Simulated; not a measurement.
# N2Ti2Bi, r2SCAN0: a self-consistent calculation at fixed positions

Program: an electronic-structure code (development build), plane waves with its own PAW datasets. The cell is a known structure type with other elements put in, at an estimated volume. It was generated, and needn't be a real material.

## Input

Lengths are in Å, energies in eV and positions fractional. Keys for the starting density, mixing and convergence are left out.

```yaml
crystal:
  lattice:
    - [0.0, 3.64375015, 0.0]
    - [3.64375015, 0.0, 0.0]
    - [1.82187507, 1.82187507, -5.81820452]
  atoms:
    - { symbol: "N", position: [0.25, 0.75, 0.5] }
    - { symbol: "N", position: [0.75, 0.25, 0.5] }
    - { symbol: Ti, position: [0.344, 0.344, 0.312], spin: 1.0 }
    - { symbol: Ti, position: [0.656, 0.656, 0.688], spin: 1.0 }
    - { symbol: Bi, position: [0.0, 0.0, 0.0] }
kpoints:
  mp_grid: { grid: [5, 5, 3], shift: [0, 0, 0] }
magnetization:
  spin_polarized: true
scf:
  occupations: { method: gaussian, width: 0.0139 }
hamiltonian:
  pseudopotentials: { kind: paw }
  xc: r2scan0
basis:
  ecutwfc: 500
```

## Result

- Free energy: -18186.7826 eV per cell, -3637.3565 eV per atom (its zero depends on the PAW datasets)
- Energy extrapolated to zero smearing: -18186.7826 eV per cell
- Valence electrons: 49
- k-points at the start of the run: 24
- Spin: collinear, with every site's spin moment under 0.01 μB

Electrons near each atom are the smooth valence density's integral over a sphere (radii in Å: N 1.02, Ti 1.40, Bi 1.40). The spheres may overlap, only waves up to 11 Å⁻¹ are summed, and the values aren't ionic charges.

| Atom | Electrons |
|---|---|
| N 1 | 4.87 |
| N 2 | 4.87 |
| Ti 3 | 10.93 |
| Ti 4 | 10.93 |
| Bi 5 | 12.96 |

Long-wave Fourier components of the smooth valence density, as its integral over the cell times exp(-iG·r), in electrons:

| h k l | d, Å | Re | Im |
|---|---|---|---|
| 0 0 1 | 5.818 | -4.62 | 0.00 |
| 0 1 0 | 3.477 | 0.37 | 0.00 |
| 1 0 0 | 3.477 | 0.37 | 0.00 |
| 0 1 1 | 3.477 | 0.37 | 0.00 |
| 1 0 1 | 3.477 | 0.37 | 0.00 |
| 0 0 2 | 2.909 | 4.56 | 0.00 |
| 0 1 2 | 2.656 | 19.5 | 0.00 |
| 0 1 -1 | 2.656 | 19.5 | 0.00 |
| 1 0 2 | 2.656 | 19.5 | 0.00 |
| 1 0 -1 | 2.656 | 19.5 | 0.00 |
| 1 -1 0 | 2.576 | 13.0 | 0.00 |
| 1 1 1 | 2.576 | 13.0 | 0.00 |
| 1 1 2 | 2.356 | 6.74 | 0.00 |
| 1 -1 1 | 2.356 | 6.72 | 0.00 |

This state isn't known to be the ground state. A hybrid can settle in a wrong state on a partly filled d or f shell, so these values are doubtful.
